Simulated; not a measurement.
# CuSi15C16, r2SCAN: a self-consistent calculation at fixed positions

Program: an electronic-structure code (development build), plane waves with its own PAW datasets. The cell is a crystal's, with a point defect. It was generated, and needn't be a real material.

## Input

Lengths are in Å, energies in eV and positions fractional. Keys for the starting density, mixing and convergence are left out.

```yaml
crystal:
  lattice:
    - [6.16311655, 0.0, 0.0]
    - [-3.08155827, 5.3374155, 0.0]
    - [0.0, 0.0, 9.95343323]
  atoms:
    - { symbol: Cu, position: [0.166666667, 0.833333333, 0.0], spin: 1.0 }
    - { symbol: Si, position: [0.166666667, 0.833333333, 0.5] }
    - { symbol: Si, position: [0.166666667, 0.333333333, 0.0] }
    - { symbol: Si, position: [0.166666667, 0.333333333, 0.5] }
    - { symbol: Si, position: [0.666666667, 0.833333333, 0.0] }
    - { symbol: Si, position: [0.666666667, 0.833333333, 0.5] }
    - { symbol: Si, position: [0.666666667, 0.333333333, 0.0] }
    - { symbol: Si, position: [0.666666667, 0.333333333, 0.5] }
    - { symbol: Si, position: [0.333333333, 0.666666667, 0.25] }
    - { symbol: Si, position: [0.333333333, 0.666666667, 0.75] }
    - { symbol: Si, position: [0.333333333, 0.166666667, 0.25] }
    - { symbol: Si, position: [0.333333333, 0.166666667, 0.75] }
    - { symbol: Si, position: [0.833333333, 0.666666667, 0.25] }
    - { symbol: Si, position: [0.833333333, 0.666666667, 0.75] }
    - { symbol: Si, position: [0.833333333, 0.166666667, 0.25] }
    - { symbol: Si, position: [0.833333333, 0.166666667, 0.75] }
    - { symbol: C, position: [0.166666667, 0.833333333, 0.189194966] }
    - { symbol: C, position: [0.166666667, 0.833333333, 0.6895] }
    - { symbol: C, position: [0.166666667, 0.333333333, 0.1895] }
    - { symbol: C, position: [0.166666667, 0.333333333, 0.6895] }
    - { symbol: C, position: [0.666666667, 0.833333333, 0.1895] }
    - { symbol: C, position: [0.666666667, 0.833333333, 0.6895] }
    - { symbol: C, position: [0.666666667, 0.333333333, 0.1895] }
    - { symbol: C, position: [0.666666667, 0.333333333, 0.6895] }
    - { symbol: C, position: [0.333333333, 0.666666667, 0.4395] }
    - { symbol: C, position: [0.333063927, 0.666936073, 0.939597795] }
    - { symbol: C, position: [0.333333333, 0.166666667, 0.4395] }
    - { symbol: C, position: [0.333063927, 0.166127854, 0.939597795] }
    - { symbol: C, position: [0.833333333, 0.666666667, 0.4395] }
    - { symbol: C, position: [0.833872146, 0.666936073, 0.939597795] }
    - { symbol: C, position: [0.833333333, 0.166666667, 0.4395] }
    - { symbol: C, position: [0.833333333, 0.166666667, 0.9395] }
kpoints:
  mp_grid: { grid: [4, 4, 2], shift: [0.0, 0.0, 0.0] }
magnetization:
  spin_polarized: true
scf:
  occupations: { method: gaussian, width: 0.0119 }
hamiltonian:
  pseudopotentials: { kind: paw }
  xc: r2scan
basis:
  ecutwfc: 500
total_charge: -2
```

## Result

- Free energy: -20225.6764 eV per cell, -632.0524 eV per atom (its zero depends on the PAW datasets)
- Energy extrapolated to zero smearing: -20225.6764 eV per cell
- Valence electrons: 145
- k-points at the start of the run: 8
- Spin: collinear, with every site's spin moment under 0.01 μB

Electrons near each atom are the smooth valence density's integral over a sphere (radii in Å: Cu 1.40, Si 1.40, C 1.06). The spheres may overlap, only waves up to 11 Å⁻¹ are summed, and the values aren't ionic charges.

| Atom | Electrons |
|---|---|
| Cu 1 | 19.99 |
| Si 2 | 4.61 |
| Si 3 | 4.64 |
| Si 4 | 4.63 |
| Si 5 | 4.64 |
| Si 6 | 4.63 |
| Si 7 | 4.64 |
| Si 8 | 4.63 |
| Si 9 | 4.63 |
| Si 10 | 4.62 |
| Si 11 | 4.63 |
| Si 12 | 4.62 |
| Si 13 | 4.63 |
| Si 14 | 4.62 |
| Si 15 | 4.62 |
| Si 16 | 4.61 |
| C 17 | 4.27 |
| C 18 | 4.34 |
| C 19 | 4.34 |
| C 20 | 4.35 |
| C 21 | 4.34 |
| C 22 | 4.35 |
| C 23 | 4.34 |
| C 24 | 4.35 |
| C 25 | 4.35 |
| C 26 | 4.26 |
| C 27 | 4.35 |
| C 28 | 4.26 |
| C 29 | 4.35 |
| C 30 | 4.26 |
| C 31 | 4.35 |
| C 32 | 4.33 |

Long-wave Fourier components of the smooth valence density, as its integral over the cell times exp(-iG·r), in electrons:

| h k l | d, Å | Re | Im |
|---|---|---|---|
| 0 0 1 | 9.953 | 15.2 | 0.00 |
| 0 1 0 | 5.337 | 7.35 | 12.9 |
| 1 0 0 | 5.337 | 7.35 | -12.9 |
| 1 -1 0 | 5.337 | -7.35 | -12.9 |
| 0 0 2 | 4.977 | 14.7 | 0.09 |
| 0 1 1 | 4.704 | 7.32 | 12.6 |
| 0 1 -1 | 4.704 | 7.23 | 12.8 |
| 1 0 1 | 4.704 | 7.23 | -12.8 |
| 1 0 -1 | 4.704 | 7.32 | -12.6 |
| 1 -1 1 | 4.704 | -7.32 | -12.6 |
| 1 -1 -1 | 4.704 | -7.23 | -12.8 |
| 0 1 2 | 3.640 | 7.01 | 12.1 |
| 0 1 -2 | 3.640 | 7.03 | 12.3 |
| 1 0 2 | 3.640 | 7.03 | -12.3 |

This state isn't known to be the ground state.
